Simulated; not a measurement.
# Co2Na2O4, PBE: a self-consistent calculation at fixed positions

Program: an electronic-structure code (development build), plane waves with its own PAW datasets. The cell is a known structure type with other elements put in, at an estimated volume. It was generated, and needn't be a real material.

## Input

Lengths are in Å, energies in eV and positions fractional. Keys for the starting density, mixing and convergence are left out.

```yaml
crystal:
  lattice:
    - [2.987264, 5.174092, 0.0]
    - [-1.493632, 2.587046, 0.0]
    - [0.0, -1.724694, 5.44092]
  atoms:
    - { symbol: Co, position: [0.25, 0.5, 0.5], spin: 3.0 }
    - { symbol: Co, position: [0.75, 0.5, 0.5], spin: 3.0 }
    - { symbol: Na, position: [0.0, 0.0, 0.0], spin: 0.0 }
    - { symbol: Na, position: [0.5, 0.0, 0.0], spin: 0.0 }
    - { symbol: O, position: [0.1175, 0.235, 0.705], spin: 0.0 }
    - { symbol: O, position: [0.6175, 0.235, 0.705], spin: 0.0 }
    - { symbol: O, position: [0.3825, 0.765, 0.295], spin: 0.0 }
    - { symbol: O, position: [0.8825, 0.765, 0.295], spin: 0.0 }
kpoints:
  mp_grid: { grid: [4, 7, 4], shift: [0.0, 0.0, 0.0] }
magnetization:
  spin_polarized: true
scf:
  occupations: { method: cold, width: 0.0361 }
hamiltonian:
  pseudopotentials: { kind: paw }
  xc: pbe
basis:
  ecutwfc: 420
```

## Result

- Free energy: -15494.6889 eV per cell, -1936.8361 eV per atom (its zero depends on the PAW datasets)
- Energy extrapolated to zero smearing: -15494.6889 eV per cell
- Valence electrons: 76
- k-points at the start of the run: 58
- Spin: collinear, with every site's spin moment under 0.01 μB

Electrons near each atom are the smooth valence density's integral over a sphere (radii in Å: Co 1.39, Na 1.40, O 0.95). The spheres may overlap, only waves up to 11 Å⁻¹ are summed, and the values aren't ionic charges.

| Atom | Electrons |
|---|---|
| Co 1 | 16.87 |
| Co 2 | 16.87 |
| Na 3 | 8.49 |
| Na 4 | 8.49 |
| O 5 | 5.59 |
| O 6 | 5.59 |
| O 7 | 5.59 |
| O 8 | 5.59 |

Long-wave Fourier components of the smooth valence density, as its integral over the cell times exp(-iG·r), in electrons:

| h k l | d, Å | Re | Im |
|---|---|---|---|
| 0 0 1 | 5.441 | -20.7 | 0.00 |
| 0 0 2 | 2.720 | 22.2 | 0.00 |
| 2 0 0 | 2.555 | -8.95 | 0.00 |
| 0 1 0 | 2.555 | -8.95 | 0.00 |
| 2 1 -1 | 2.555 | -8.95 | 0.00 |
| 2 1 0 | 2.466 | 19.5 | 0.00 |
| 0 1 -1 | 2.466 | 19.5 | 0.00 |
| 2 0 -1 | 2.466 | 19.5 | 0.00 |
| 2 0 1 | 2.185 | 44.3 | 0.00 |
| 0 1 1 | 2.185 | 44.3 | 0.00 |
| 2 1 -2 | 2.185 | 44.3 | 0.00 |
| 2 1 1 | 2.028 | -3.19 | 0.00 |
| 0 1 -2 | 2.028 | -3.19 | 0.00 |
| 2 0 -2 | 2.028 | -3.19 | 0.00 |

This state isn't known to be the ground state.
